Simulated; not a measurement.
# Ge2Fe4F8, r2SCAN: a self-consistent calculation at fixed positions

Program: an electronic-structure code (development build), plane waves with its own PAW datasets. The cell is a known structure type with other elements put in, then strained and with its atoms displaced. It was generated, and needn't be a real material.

## Input

Lengths are in Å, energies in eV and positions fractional. Keys for the starting density, mixing and convergence are left out.

```yaml
crystal:
  lattice:
    - [0.028649, 4.29522, 4.193638]
    - [4.390322, -0.127333, 4.349621]
    - [4.343393, 4.404274, -0.080405]
  atoms:
    - { symbol: Ge, position: [0.118092, 0.134872, 0.133251] }
    - { symbol: Ge, position: [0.889015, 0.8781, 0.871995] }
    - { symbol: Fe, position: [0.514788, 0.499949, 0.477208] }
    - { symbol: Fe, position: [0.995293, 0.492184, 0.498592] }
    - { symbol: Fe, position: [0.495998, 0.519629, 0.99679] }
    - { symbol: Fe, position: [0.504337, 0.002715, 0.484372] }
    - { symbol: F, position: [0.244887, 0.236082, 0.24945] }
    - { symbol: F, position: [0.215009, 0.798892, 0.71967] }
    - { symbol: F, position: [0.246278, 0.245667, 0.764081] }
    - { symbol: F, position: [0.763665, 0.204713, 0.777475] }
    - { symbol: F, position: [0.758543, 0.242978, 0.245163] }
    - { symbol: F, position: [0.769209, 0.74471, 0.760083] }
    - { symbol: F, position: [0.251521, 0.764401, 0.267603] }
    - { symbol: F, position: [0.739436, 0.760282, 0.248751] }
kpoints:
  mp_grid: { grid: [4, 4, 4], shift: [0.5, 0.5, 0.0] }
magnetization:
  spin_polarized: false
scf:
  occupations: { method: cold, width: 0.0902 }
  lower_state_search: "off"
hamiltonian:
  pseudopotentials: { kind: paw }
  xc: r2scan
basis:
  ecutwfc: 500
```

## Result

- Free energy: -33006.1331 eV per cell, -2357.5809 eV per atom (its zero depends on the PAW datasets)
- Energy extrapolated to zero smearing: -33006.1247 eV per cell
- Valence electrons: 148
- k-points at the start of the run: 32
- Spin: not polarised

Electrons near each atom are the smooth valence density's integral over a sphere (radii in Å: Ge 1.40, Fe 1.40, F 0.96). The spheres may overlap, only waves up to 11 Å⁻¹ are summed, and the values aren't ionic charges.

| Atom | Electrons |
|---|---|
| Ge 1 | 14.41 |
| Ge 2 | 15.27 |
| Fe 3 | 15.39 |
| Fe 4 | 15.27 |
| Fe 5 | 15.22 |
| Fe 6 | 15.40 |
| F 7 | 6.85 |
| F 8 | 6.91 |
| F 9 | 6.76 |
| F 10 | 6.84 |
| F 11 | 6.83 |
| F 12 | 6.78 |
| F 13 | 6.76 |
| F 14 | 6.77 |

Long-wave Fourier components of the smooth valence density, as its integral over the cell times exp(-iG·r), in electrons:

| h k l | d, Å | Re | Im |
|---|---|---|---|
| 0 1 0 | 5.159 | -6.12 | 0.14 |
| 0 0 1 | 5.085 | -11.2 | -3.69 |
| 1 1 1 | 4.963 | 7.33 | 1.58 |
| 1 0 0 | 4.918 | -7.24 | 1.41 |
| 1 0 1 | 4.409 | 0.49 | 5.99 |
| 0 1 1 | 4.352 | -1.26 | 1.67 |
| 1 1 0 | 4.307 | 0.81 | -3.62 |
| 0 1 -1 | 3.167 | 19.6 | -2.88 |
| 1 -1 0 | 3.103 | 20.3 | 0.16 |
| 1 1 2 | 3.092 | -19.1 | 0.13 |
| 1 2 1 | 3.088 | -19.5 | 5.65 |
| 1 0 -1 | 3.035 | 18.9 | -4.29 |
| 2 1 1 | 3.001 | -19.6 | 5.14 |
| 1 -1 1 | 2.697 | 38.0 | 4.01 |

This state isn't known to be the ground state.
